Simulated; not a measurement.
# Ta3As3Na3, PBE: a self-consistent calculation at fixed positions

Program: an electronic-structure code (development build), plane waves with its own PAW datasets. The cell is a known structure type with other elements put in, then strained and with its atoms displaced. It was generated, and needn't be a real material.

## Input

Lengths are in Å, energies in eV and positions fractional. Keys for the starting density, mixing and convergence are left out.

```yaml
crystal:
  lattice:
    - [3.638373, 6.436172, 0.191641]
    - [-3.617765, 6.424273, 0.014301]
    - [0.103858, 0.069633, 4.184233]
  atoms:
    - { symbol: Ta, position: [0.595943, 0.410448, 0.474815] }
    - { symbol: Ta, position: [0.432475, 0.996439, 0.462811] }
    - { symbol: Ta, position: [0.999753, 0.580728, 0.489531] }
    - { symbol: As, position: [0.006627, 0.000596, 0.47524] }
    - { symbol: As, position: [0.351649, 0.31662, 0.966853] }
    - { symbol: As, position: [0.655152, 0.68585, 0.997816] }
    - { symbol: Na, position: [0.237109, 0.763643, 0.997459] }
    - { symbol: Na, position: [0.773784, 0.006591, 0.028153] }
    - { symbol: Na, position: [0.977191, 0.245839, 0.003411] }
kpoints:
  mp_grid: { grid: [3, 3, 4], shift: [0.0, 0.5, 0.5] }
magnetization:
  spin_polarized: false
scf:
  occupations: { method: gaussian, width: 0.0738 }
  lower_state_search: "off"
hamiltonian:
  pseudopotentials: { kind: paw }
  xc: pbe
basis:
  ecutwfc: 420
```

## Result

- Free energy: -48818.7765 eV per cell, -5424.3085 eV per atom (its zero depends on the PAW datasets)
- Energy extrapolated to zero smearing: -48818.7593 eV per cell
- Valence electrons: 111
- k-points at the start of the run: 18
- Spin: not polarised

Electrons near each atom are the smooth valence density's integral over a sphere (radii in Å: Ta 1.40, As 1.40, Na 1.40). The spheres may overlap, only waves up to 11 Å⁻¹ are summed, and the values aren't ionic charges.

| Atom | Electrons |
|---|---|
| Ta 1 | 10.74 |
| Ta 2 | 10.75 |
| Ta 3 | 10.70 |
| As 4 | 14.05 |
| As 5 | 13.94 |
| As 6 | 13.99 |
| Na 7 | 8.53 |
| Na 8 | 8.58 |
| Na 9 | 8.55 |

Long-wave Fourier components of the smooth valence density, as its integral over the cell times exp(-iG·r), in electrons:

| h k l | d, Å | Re | Im |
|---|---|---|---|
| 1 1 0 | 6.428 | 2.30 | -0.15 |
| 1 0 0 | 6.320 | -0.03 | 2.61 |
| 0 1 0 | 6.309 | 4.10 | -0.62 |
| 0 0 1 | 4.179 | 8.07 | -4.63 |
| 2 1 0 | 3.692 | 21.6 | 0.91 |
| 1 2 0 | 3.686 | 19.2 | -2.90 |
| 1 -1 0 | 3.625 | 15.1 | -1.73 |
| 1 0 1 | 3.584 | -6.68 | -0.87 |
| 1 1 1 | 3.557 | -8.28 | -1.94 |
| 0 1 -1 | 3.528 | -7.62 | 4.48 |
| 1 1 -1 | 3.453 | -5.31 | 2.49 |
| 0 1 1 | 3.442 | -5.02 | -4.07 |
| 1 0 -1 | 3.395 | -12.4 | 1.91 |
| 2 2 0 | 3.214 | 9.70 | -1.20 |

This state isn't known to be the ground state.
